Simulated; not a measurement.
# Cs2Tm2Zn2Te6, r2SCAN: a self-consistent calculation at fixed positions

Program: an electronic-structure code (development build), plane waves with its own PAW datasets. The cell matches entry 4312037 of the Crystallography Open Database, at 0.975 times its volume per atom.

## Input

Lengths are in Å, energies in eV and positions fractional. Keys for the starting density, mixing and convergence are left out.

```yaml
crystal:
  lattice:
    - [4.310065, 0.0, 0.0]
    - [2.155032, -8.284811, 0.0]
    - [0.0, 0.0, -11.417592]
  atoms:
    - { symbol: Cs, position: [0.74493, 0.51014, 0.75] }
    - { symbol: Cs, position: [0.25507, 0.48986, 0.25] }
    - { symbol: Tm, position: [0.0, 0.0, 0.0] }
    - { symbol: Tm, position: [0.0, 0.0, 0.5] }
    - { symbol: Zn, position: [0.46039, 0.07922, 0.75] }
    - { symbol: Zn, position: [0.53961, 0.92078, 0.25] }
    - { symbol: Te, position: [0.37837, 0.24326, 0.94548] }
    - { symbol: Te, position: [0.62163, 0.75674, 0.44548] }
    - { symbol: Te, position: [0.62163, 0.75674, 0.05452] }
    - { symbol: Te, position: [0.37837, 0.24326, 0.55452] }
    - { symbol: Te, position: [0.05891, 0.88218, 0.75] }
    - { symbol: Te, position: [0.94109, 0.11782, 0.25] }
kpoints:
  mp_grid: { grid: [4, 2, 2], shift: [0.0, 0.0, 0.5] }
magnetization:
  spin_polarized: false
scf:
  occupations: { method: gaussian, width: 0.1396 }
  lower_state_search: standard
hamiltonian:
  pseudopotentials: { kind: paw }
  xc: r2scan
basis:
  ecutwfc: 500
```

## Result

- Free energy: -85850.2532 eV per cell, -7154.1878 eV per atom (its zero depends on the PAW datasets)
- Energy extrapolated to zero smearing: -85850.1119 eV per cell
- Valence electrons: 184
- k-points at the start of the run: 6
- Spin: not polarised

Electrons near each atom are the smooth valence density's integral over a sphere (radii in Å: Cs 1.40, Tm 1.40, Zn 1.40, Te 1.40). The spheres may overlap, only waves up to 11 Å⁻¹ are summed, and the values aren't ionic charges.

| Atom | Electrons |
|---|---|
| Cs 1 | 6.69 |
| Cs 2 | 6.69 |
| Tm 3 | 20.84 |
| Tm 4 | 20.84 |
| Zn 5 | 11.27 |
| Zn 6 | 11.27 |
| Te 7 | 14.23 |
| Te 8 | 14.23 |
| Te 9 | 14.23 |
| Te 10 | 14.23 |
| Te 11 | 14.26 |
| Te 12 | 14.26 |

Long-wave Fourier components of the smooth valence density, as its integral over the cell times exp(-iG·r), in electrons:

| h k l | d, Å | Re | Im |
|---|---|---|---|
| 0 1 0 | 8.285 | 72.1 | 0.00 |
| 0 1 1 | 6.705 | 9.56 | 0.00 |
| 0 1 -1 | 6.705 | -9.56 | 0.00 |
| 0 0 2 | 5.709 | 21.4 | 0.00 |
| 0 1 2 | 4.701 | 14.3 | 0.00 |
| 0 1 -2 | 4.701 | 14.3 | 0.00 |
| 1 0 0 | 4.171 | 5.26 | 0.00 |
| 1 1 0 | 4.171 | 5.26 | 0.00 |
| 0 2 0 | 4.142 | 11.5 | 0.00 |
| 1 0 1 | 3.918 | 14.7 | 0.00 |
| 1 0 -1 | 3.918 | -14.7 | 0.00 |
| 1 1 1 | 3.918 | -14.7 | 0.00 |
| 1 1 -1 | 3.918 | 14.7 | 0.00 |
| 0 2 1 | 3.894 | -4.48 | 0.00 |

This state isn't known to be the ground state.
